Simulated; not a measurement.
# Si4Gd4Co2, a composed functional: a self-consistent calculation at fixed positions

Program: an electronic-structure code (development build), plane waves with its own PAW datasets. The cell is disordered. It was generated, and needn't be a real material.

## Input

Lengths are in Å, energies in eV and positions fractional. Keys for the starting density, mixing and convergence are left out.

```yaml
crystal:
  lattice:
    - [5.774935, 0.014251, 1.046968]
    - [-0.564519, 5.570529, 0.003895]
    - [0.774761, -0.778026, 6.780783]
  atoms:
    - { symbol: Si, position: [0.188223, 0.85028, 0.156186] }
    - { symbol: Si, position: [0.824418, 0.937026, 0.363573] }
    - { symbol: Gd, position: [0.983959, 0.598814, 0.867692] }
    - { symbol: Gd, position: [0.592069, 0.264035, 0.176217] }
    - { symbol: Gd, position: [0.553396, 0.67215, 0.670397] }
    - { symbol: Gd, position: [0.035402, 0.4028, 0.385248] }
    - { symbol: Co, position: [0.367942, 0.182195, 0.592277] }
    - { symbol: Co, position: [0.564785, 0.761295, 0.169987] }
    - { symbol: Si, position: [0.982919, 0.990049, 0.652475] }
    - { symbol: Si, position: [0.674272, 0.233102, 0.754321] }
kpoints:
  mp_grid: { grid: [3, 3, 3], shift: [0.0, 0.0, 0.0] }
magnetization:
  spin_polarized: false
scf:
  occupations: { method: fermi_dirac }
  lower_state_search: standard
hamiltonian:
  pseudopotentials: { kind: paw }
  xc: { exchange: r2scan, correlation: pbesol }
basis:
  ecutwfc: 500
```

## Result

- Free energy: -50233.9701 eV per cell, -5023.3970 eV per atom (its zero depends on the PAW datasets)
- Energy extrapolated to zero smearing: -50233.7343 eV per cell
- Valence electrons: 122
- k-points at the start of the run: 14
- Spin: not polarised

Electrons near each atom are the smooth valence density's integral over a sphere (radii in Å: Si 1.40, Gd 1.40, Co 1.39). The spheres may overlap, only waves up to 11 Å⁻¹ are summed, and the values aren't ionic charges.

| Atom | Electrons |
|---|---|
| Si 1 | 3.44 |
| Si 2 | 3.72 |
| Gd 3 | 16.03 |
| Gd 4 | 15.98 |
| Gd 5 | 15.95 |
| Gd 6 | 15.98 |
| Co 7 | 16.59 |
| Co 8 | 16.64 |
| Si 9 | 3.61 |
| Si 10 | 3.67 |

Long-wave Fourier components of the smooth valence density, as its integral over the cell times exp(-iG·r), in electrons:

| h k l | d, Å | Re | Im |
|---|---|---|---|
| 0 0 1 | 6.547 | -9.40 | -3.46 |
| 1 0 0 | 5.611 | -18.1 | 8.82 |
| 0 1 0 | 5.545 | -17.8 | 0.52 |
| 1 0 1 | 5.004 | 8.57 | 19.9 |
| 0 1 -1 | 4.457 | 5.98 | 21.8 |
| 1 -1 0 | 4.077 | -3.97 | -2.53 |
| 0 1 1 | 4.036 | -11.2 | 14.2 |
| 1 -1 1 | 3.990 | 1.59 | 4.12 |
| 1 1 0 | 3.823 | -27.3 | -6.41 |
| 1 0 -1 | 3.773 | -7.60 | 7.45 |
| 1 1 1 | 3.489 | 9.70 | 0.67 |
| 0 0 2 | 3.274 | -16.9 | -20.4 |
| 1 0 2 | 3.248 | 17.1 | 41.7 |
| 1 1 -1 | 3.141 | 12.8 | 11.4 |

This state isn't known to be the ground state.
